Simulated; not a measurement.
# Ag6Tb2, PBE: a self-consistent calculation at fixed positions

Program: an electronic-structure code (development build), plane waves with its own PAW datasets. The cell is a known structure type with other elements put in, at an estimated volume. It was generated, and needn't be a real material.

## Input

Lengths are in Å, energies in eV and positions fractional. Keys for the starting density, mixing and convergence are left out.

```yaml
crystal:
  lattice:
    - [4.28616024, 0.0, 0.0]
    - [0.0, 4.28616024, 0.0]
    - [0.0, 0.0, 8.57232048]
  atoms:
    - { symbol: Ag, position: [0.0, 0.5, 0.25] }
    - { symbol: Ag, position: [0.0, 0.5, 0.75] }
    - { symbol: Ag, position: [0.5, 0.0, 0.25] }
    - { symbol: Ag, position: [0.5, 0.0, 0.75] }
    - { symbol: Ag, position: [0.5, 0.5, 0.0] }
    - { symbol: Ag, position: [0.5, 0.5, 0.5] }
    - { symbol: Tb, position: [0.0, 0.0, 0.0], spin: 6.0 }
    - { symbol: Tb, position: [0.0, 0.0, 0.5], spin: -6.0 }
kpoints:
  mp_grid: { grid: [4, 4, 2], shift: [0.5, 0.5, 0.0] }
magnetization:
  spin_polarized: true
scf:
  occupations: { method: gaussian, width: 0.0577 }
hamiltonian:
  pseudopotentials: { kind: paw }
  xc: pbe
basis:
  ecutwfc: 420
```

## Result

- Free energy: -65430.9744 eV per cell, -8178.8718 eV per atom (its zero depends on the PAW datasets)
- Energy extrapolated to zero smearing: -65430.9629 eV per cell
- Valence electrons: 152
- k-points at the start of the run: 16 (the crystal's symmetry wasn't imposed)
- Spin: collinear
- Total spin moment of the cell: about 0.0 μB

Electrons near each atom are the smooth valence density's integral over a sphere (radii in Å: Ag 1.40, Tb 1.40). The spheres may overlap, only waves up to 11 Å⁻¹ are summed, and the values aren't ionic charges. The spin moments are the program's own, from other spheres that don't overlap.

| Atom | Electrons | Spin moment, μB |
|---|---|---|
| Ag 1 | 18.13 | 0.00 |
| Ag 2 | 18.13 | 0.00 |
| Ag 3 | 18.13 | 0.00 |
| Ag 4 | 18.13 | 0.00 |
| Ag 5 | 18.13 | 0.01 |
| Ag 6 | 18.13 | -0.01 |
| Tb 7 | 16.81 | 5.77 |
| Tb 8 | 16.81 | -5.77 |

Long-wave Fourier components of the smooth valence density, as its integral over the cell times exp(-iG·r), in electrons:

| h k l | d, Å | Re | Im |
|---|---|---|---|
| 0 0 2 | 4.286 | -2.06 | 0.00 |
| 0 1 0 | 4.286 | -2.10 | 0.00 |
| 1 0 0 | 4.286 | -2.10 | 0.00 |
| 0 1 2 | 3.031 | -2.14 | 0.00 |
| 0 1 -2 | 3.031 | -2.14 | 0.00 |
| 1 0 2 | 3.031 | -2.14 | 0.00 |
| 1 0 -2 | 3.031 | -2.14 | 0.00 |
| 1 1 0 | 3.031 | -2.16 | 0.00 |
| 1 -1 0 | 3.031 | -2.16 | 0.00 |
| 1 1 2 | 2.475 | 83.6 | 0.00 |
| 1 1 -2 | 2.475 | 83.6 | 0.00 |
| 1 -1 2 | 2.475 | 83.6 | 0.00 |
| 1 -1 -2 | 2.475 | 83.6 | 0.00 |
| 0 0 4 | 2.143 | 71.5 | 0.00 |

This state isn't known to be the ground state. An open f shell has many self-consistent states, and a run often ends in a higher one.
